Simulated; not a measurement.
# C4N8Hg4, a composed functional: a self-consistent calculation at fixed positions

Program: an electronic-structure code (development build), plane waves with its own PAW datasets. The cell is strained, with displaced atoms. It was generated, and needn't be a real material. It carries a charge of +2 e.

## Input

Lengths are in Å, energies in eV and positions fractional. Keys for the starting density, mixing and convergence are left out.

```yaml
crystal:
  lattice:
    - [6.731303, 0.075311, 0.038263]
    - [0.076713, 7.034281, -0.041375]
    - [-2.121015, -0.054294, 5.085452]
  atoms:
    - { symbol: C, position: [0.23866, 0.11505, 0.436161] }
    - { symbol: C, position: [0.263794, 0.619071, 0.569261] }
    - { symbol: C, position: [0.769996, 0.879438, 0.573259] }
    - { symbol: C, position: [0.72464, 0.377231, 0.427107] }
    - { symbol: "N", position: [0.213686, 0.128337, 0.186544] }
    - { symbol: "N", position: [0.277516, 0.637176, 0.80992] }
    - { symbol: "N", position: [0.772225, 0.871939, 0.810642] }
    - { symbol: "N", position: [0.716729, 0.3753, 0.186559] }
    - { symbol: "N", position: [0.295134, 0.111693, 0.655368] }
    - { symbol: "N", position: [0.20485, 0.620929, 0.347412] }
    - { symbol: "N", position: [0.70164, 0.87523, 0.347922] }
    - { symbol: "N", position: [0.800507, 0.375717, 0.655336] }
    - { symbol: Hg, position: [0.766408, 0.12695, 0.001295] }
    - { symbol: Hg, position: [0.754822, 0.628949, 0.000734] }
    - { symbol: Hg, position: [0.245235, 0.864944, 0.001003] }
    - { symbol: Hg, position: [0.255666, 0.365308, 0.989432] }
kpoints:
  mp_grid: { grid: [3, 3, 4], shift: [0.5, 0.5, 0.5] }
magnetization:
  spin_polarized: false
scf:
  occupations: { method: cold, width: 0.013 }
  lower_state_search: "off"
hamiltonian:
  pseudopotentials: { kind: paw }
  xc:
    exchange: { pbe: { weight: 1.0, kappa: 1.172, mu: 0.1051 } }
    correlation: lyp
total_charge: 2
basis:
  ecutwfc: 420
```

## Result

- Free energy: -58430.0542 eV per cell, -3651.8784 eV per atom (its zero depends on the PAW datasets)
- Energy extrapolated to zero smearing: -58430.0543 eV per cell
- Valence electrons: 134
- k-points at the start of the run: 18
- Spin: not polarised

Electrons near each atom are the smooth valence density's integral over a sphere (radii in Å: C 1.06, N 1.02, Hg 1.40). The spheres may overlap, only waves up to 11 Å⁻¹ are summed, and the values aren't ionic charges.

| Atom | Electrons |
|---|---|
| C 1 | 5.28 |
| C 2 | 5.31 |
| C 3 | 5.23 |
| C 4 | 5.16 |
| N 5 | 5.10 |
| N 6 | 5.21 |
| N 7 | 5.18 |
| N 8 | 5.13 |
| N 9 | 5.37 |
| N 10 | 5.33 |
| N 11 | 5.28 |
| N 12 | 5.25 |
| Hg 13 | 18.54 |
| Hg 14 | 18.51 |
| Hg 15 | 18.63 |
| Hg 16 | 18.46 |

Long-wave Fourier components of the smooth valence density, as the integral over the cell of the density times exp(-iG·r), in electrons:

| h k l | d, Å | Re | Im |
|---|---|---|---|
| 0 1 0 | 7.033 | 0.52 | 0.68 |
| 1 0 0 | 6.227 | 2.06 | -0.19 |
| 0 0 1 | 5.097 | 51.7 | 1.05 |
| 1 0 -1 | 4.977 | 0.89 | 0.07 |
| 1 1 0 | 4.699 | 1.11 | -0.43 |
| 1 -1 0 | 4.626 | 0.80 | 0.02 |
| 0 1 -1 | 4.151 | 3.96 | 0.14 |
| 1 1 -1 | 4.110 | 7.75 | 0.86 |
| 0 1 1 | 4.104 | -3.95 | -0.24 |
| 1 -1 -1 | 4.017 | 8.39 | -0.05 |
| 0 2 0 | 3.516 | -3.74 | -0.12 |
| 1 0 1 | 3.367 | 2.84 | 0.19 |
| 2 0 -1 | 3.265 | -30.3 | 4.47 |
| 2 0 0 | 3.113 | -83.7 | 2.72 |

This state isn't known to be the ground state.
